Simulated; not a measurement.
# BaBr, r2SCAN: a self-consistent calculation at fixed positions

Program: an electronic-structure code (development build), plane waves with its own PAW datasets. The cell is a known structure type with other elements put in, then strained and with its atoms displaced. It was generated, and needn't be a real material.

## Input

Lengths are in Å, energies in eV and positions fractional. Keys for the starting density, mixing and convergence are left out.

```yaml
crystal:
  lattice:
    - [0.007072, 3.387736, 3.380139]
    - [3.35329, 0.018285, 3.368926]
    - [3.370594, 3.393827, 0.000981]
  atoms:
    - { symbol: Ba, position: [0.001214, 0.011243, 0.968443] }
    - { symbol: Br, position: [0.487151, 0.522825, 0.519537] }
kpoints:
  mp_grid: { grid: [5, 5, 5], shift: [0.5, 0.0, 0.5] }
magnetization:
  spin_polarized: false
scf:
  occupations: { method: fermi_dirac }
  lower_state_search: "off"
hamiltonian:
  pseudopotentials: { kind: paw }
  xc: r2scan
basis:
  ecutwfc: 500
```

## Result

- Free energy: -8760.8232 eV per cell, -4380.4116 eV per atom (its zero depends on the PAW datasets)
- Energy extrapolated to zero smearing: -8760.7915 eV per cell
- Valence electrons: 17
- k-points at the start of the run: 63
- Spin: not polarised

Electrons near each atom are the smooth valence density's integral over a sphere (radii in Å: Ba 1.40, Br 1.40). The spheres may overlap, only waves up to 11 Å⁻¹ are summed, and the values aren't ionic charges.

| Atom | Electrons |
|---|---|
| Ba 1 | 7.38 |
| Br 2 | 6.14 |

Long-wave Fourier components of the smooth valence density, as its integral over the cell times exp(-iG·r), in electrons:

| h k l | d, Å | Re | Im |
|---|---|---|---|
| 1 1 1 | 3.903 | 0.86 | 1.39 |
| 0 0 1 | 3.901 | 0.76 | 1.52 |
| 1 0 0 | 3.892 | 0.83 | -0.38 |
| 0 1 0 | 3.875 | 0.84 | 0.25 |
| 1 0 1 | 3.382 | 7.56 | 0.64 |
| 1 1 0 | 3.374 | 7.58 | -0.54 |
| 0 1 1 | 3.358 | 7.39 | -0.39 |
| 2 1 1 | 2.393 | 3.62 | 0.05 |
| 1 1 2 | 2.392 | 3.45 | 0.12 |
| 0 1 -1 | 2.384 | 3.53 | -0.55 |
| 1 0 -1 | 2.384 | 3.52 | -0.07 |
| 1 2 1 | 2.377 | 3.48 | -0.43 |
| 1 -1 0 | 2.374 | 3.50 | 0.48 |
| 2 1 2 | 2.043 | 0.22 | 0.52 |

This state isn't known to be the ground state.
